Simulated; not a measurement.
# CH2, r2SCAN: a self-consistent calculation at fixed positions

Program: an electronic-structure code (development build), plane waves with its own PAW datasets. The system is an isolated atom, molecule or cluster in a periodic box.

## Input

Lengths are in Å, energies in eV and positions fractional. Keys for the starting density, mixing and convergence are left out.

```yaml
crystal:
  lattice:
    - [8.80161, 0.0, 0.0]
    - [0.0, 9.222978, 0.0]
    - [0.0, 0.0, 9.452368]
  atoms:
    - { symbol: C, position: [0.525574584, 0.545203455, 0.466855235], spin: 2.0 }
    - { symbol: H, position: [0.474425416, 0.563704701, 0.567941568] }
    - { symbol: H, position: [0.507238146, 0.436295299, 0.432058432] }
kpoints:
  mp_grid: { grid: [1, 1, 1], shift: [0.0, 0.0, 0.0] }
magnetization:
  spin_polarized: true
scf:
  occupations: { method: gaussian, width: 0.0993 }
hamiltonian:
  pseudopotentials: { kind: paw }
  xc: r2scan
basis:
  ecutwfc: 500
```

## Result

- Free energy: -279.5935 eV per cell, -93.1978 eV per atom (its zero depends on the PAW datasets)
- Energy extrapolated to zero smearing: -279.5935 eV per cell
- Valence electrons: 6
- k-points at the start of the run: 1
- Spin: collinear
- Total spin moment of the cell: about 2.0 μB

Electrons near each atom are the smooth valence density's integral over a sphere (radii in Å: C 1.06, H 0.66). The spheres may overlap, only waves up to 11 Å⁻¹ are summed, and the values aren't ionic charges. The spin moments are the program's own, from other spheres that don't overlap.

| Atom | Electrons | Spin moment, μB |
|---|---|---|
| C 1 | 3.81 | 0.35 |
| H 2 | 0.89 | 0.01 |
| H 3 | 0.89 | 0.01 |

Long-wave Fourier components of the smooth valence density, as its integral over the cell times exp(-iG·r), in electrons:

| h k l | d, Å | Re | Im |
|---|---|---|---|
| 0 0 1 | 9.452 | -5.43 | -0.81 |
| 0 1 0 | 9.223 | -5.37 | 1.10 |
| 1 0 0 | 8.802 | -5.54 | 0.53 |
| 0 1 1 | 6.601 | 4.81 | -0.28 |
| 0 1 -1 | 6.601 | 4.91 | -1.75 |
| 1 0 1 | 6.441 | 5.19 | 0.26 |
| 1 0 -1 | 6.441 | 4.86 | -1.23 |
| 1 1 0 | 6.367 | 4.89 | -1.48 |
| 1 -1 0 | 6.367 | 5.05 | 0.53 |
| 1 1 1 | 5.281 | -4.53 | 0.72 |
| 1 1 -1 | 5.281 | -4.34 | 2.01 |
| 1 -1 1 | 5.281 | -4.79 | -1.20 |
| 1 -1 -1 | 5.281 | -4.38 | 0.23 |
| 0 0 2 | 4.726 | 4.02 | 1.30 |

This state isn't known to be the ground state.
